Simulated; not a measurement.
# Zn2NaO6W, PBE: a self-consistent calculation at fixed positions

Program: an electronic-structure code (development build), plane waves with its own PAW datasets. The cell is a known structure type with other elements put in, at an estimated volume. It was generated, and needn't be a real material.

## Input

Lengths are in Å, energies in eV and positions fractional. Keys for the starting density, mixing and convergence are left out.

```yaml
crystal:
  lattice:
    - [0.0, 3.673632, 3.673632]
    - [3.673632, 0.0, 3.673632]
    - [3.673632, 3.673632, 0.0]
  atoms:
    - { symbol: Zn, position: [0.25, 0.25, 0.25] }
    - { symbol: Zn, position: [0.75, 0.75, 0.75] }
    - { symbol: Na, position: [0.0, 0.0, 0.0] }
    - { symbol: O, position: [0.738, 0.262, 0.262] }
    - { symbol: O, position: [0.262, 0.738, 0.262] }
    - { symbol: O, position: [0.262, 0.738, 0.738] }
    - { symbol: O, position: [0.738, 0.262, 0.738] }
    - { symbol: O, position: [0.262, 0.262, 0.738] }
    - { symbol: O, position: [0.738, 0.738, 0.262] }
    - { symbol: W, position: [0.5, 0.5, 0.5] }
kpoints:
  mp_grid: { grid: [4, 4, 4], shift: [0.0, 0.0, 0.0] }
magnetization:
  spin_polarized: false
scf:
  occupations: { method: fermi_dirac }
  lower_state_search: "off"
hamiltonian:
  pseudopotentials: { kind: paw }
  xc: pbe
basis:
  ecutwfc: 420
```

## Result

- Free energy: -21903.3056 eV per cell, -2190.3306 eV per atom (its zero depends on the PAW datasets)
- Energy extrapolated to zero smearing: -21903.1993 eV per cell
- Valence electrons: 83
- k-points at the start of the run: 8
- Spin: not polarised

Electrons near each atom are the smooth valence density's integral over a sphere (radii in Å: Zn 1.40, Na 1.40, O 0.95, W 1.40). The spheres may overlap, only waves up to 11 Å⁻¹ are summed, and the values aren't ionic charges.

| Atom | Electrons |
|---|---|
| Zn 1 | 10.62 |
| Zn 2 | 10.62 |
| Na 3 | 10.38 |
| O 4 | 5.86 |
| O 5 | 5.86 |
| O 6 | 5.86 |
| O 7 | 5.86 |
| O 8 | 5.86 |
| O 9 | 5.86 |
| W 10 | 16.07 |

Long-wave Fourier components of the smooth valence density, as its integral over the cell times exp(-iG·r), in electrons:

| h k l | d, Å | Re | Im |
|---|---|---|---|
| 0 0 1 | 4.242 | -4.35 | 0.00 |
| 0 1 0 | 4.242 | -4.35 | 0.00 |
| 1 0 0 | 4.242 | -4.35 | 0.00 |
| 1 1 1 | 4.242 | -4.35 | 0.00 |
| 0 1 1 | 3.674 | 7.92 | 0.00 |
| 1 0 1 | 3.674 | 7.92 | 0.00 |
| 1 1 0 | 3.674 | 7.92 | 0.00 |
| 0 1 -1 | 2.598 | 19.8 | 0.00 |
| 1 0 -1 | 2.598 | 19.8 | 0.00 |
| 1 1 2 | 2.598 | 19.8 | 0.00 |
| 1 2 1 | 2.598 | 19.8 | 0.00 |
| 1 -1 0 | 2.598 | 19.8 | 0.00 |
| 2 1 1 | 2.598 | 19.8 | 0.00 |
| 0 1 2 | 2.215 | 1.47 | 0.00 |

This state isn't known to be the ground state.
